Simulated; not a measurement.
# Sc2Cd6, r2SCAN: a self-consistent calculation at fixed positions

Program: an electronic-structure code (development build), plane waves with its own PAW datasets. The cell is strained, with displaced atoms. It was generated, and needn't be a real material.

## Input

Lengths are in Å, energies in eV and positions fractional. Keys for the starting density, mixing and convergence are left out.

```yaml
crystal:
  lattice:
    - [3.140118, 5.406688, 0.032009]
    - [-3.149391, 5.412042, 0.011824]
    - [0.015475, 0.019402, 4.850673]
  atoms:
    - { symbol: Sc, position: [0.319918, 0.311703, 0.273965] }
    - { symbol: Sc, position: [0.687144, 0.651831, 0.753571] }
    - { symbol: Cd, position: [0.847252, 0.822425, 0.219229] }
    - { symbol: Cd, position: [0.18179, 0.667549, 0.73003] }
    - { symbol: Cd, position: [0.350788, 0.822774, 0.258948] }
    - { symbol: Cd, position: [0.181368, 0.158887, 0.775822] }
    - { symbol: Cd, position: [0.848151, 0.320824, 0.277058] }
    - { symbol: Cd, position: [0.663897, 0.176585, 0.772212] }
kpoints:
  mp_grid: { grid: [4, 4, 4], shift: [0.5, 0.5, 0.0] }
magnetization:
  spin_polarized: false
scf:
  occupations: { method: fermi_dirac }
  lower_state_search: "off"
hamiltonian:
  pseudopotentials: { kind: paw }
  xc: r2scan
basis:
  ecutwfc: 500
```

## Result

- Free energy: -53892.0384 eV per cell, -6736.5048 eV per atom (its zero depends on the PAW datasets)
- Energy extrapolated to zero smearing: -53891.9727 eV per cell
- Valence electrons: 142
- k-points at the start of the run: 32
- Spin: not polarised

Electrons near each atom are the smooth valence density's integral over a sphere (radii in Å: Sc 1.40, Cd 1.40). The spheres may overlap, only waves up to 11 Å⁻¹ are summed, and the values aren't ionic charges.

| Atom | Electrons |
|---|---|
| Sc 1 | 9.47 |
| Sc 2 | 9.45 |
| Cd 3 | 18.85 |
| Cd 4 | 18.84 |
| Cd 5 | 18.86 |
| Cd 6 | 18.88 |
| Cd 7 | 18.86 |
| Cd 8 | 18.84 |

Long-wave Fourier components of the smooth valence density, as its integral over the cell times exp(-iG·r), in electrons:

| h k l | d, Å | Re | Im |
|---|---|---|---|
| 0 1 0 | 5.441 | 7.86 | -0.55 |
| 1 0 0 | 5.433 | 8.08 | -2.15 |
| 1 1 0 | 5.409 | 7.50 | -2.30 |
| 0 0 1 | 4.851 | 1.30 | 0.16 |
| 1 0 1 | 3.636 | 13.5 | 0.25 |
| 1 1 1 | 3.626 | -17.8 | 5.52 |
| 0 1 -1 | 3.623 | -8.19 | 0.68 |
| 0 1 1 | 3.618 | 19.2 | -1.22 |
| 1 0 -1 | 3.601 | -13.0 | 6.57 |
| 1 1 -1 | 3.597 | 10.4 | -0.01 |
| 1 -1 0 | 3.145 | -14.9 | -0.93 |
| 1 2 0 | 3.131 | -15.3 | 1.31 |
| 2 1 0 | 3.126 | -15.2 | 2.58 |
| 0 2 0 | 2.721 | -48.3 | -4.00 |

This state isn't known to be the ground state.
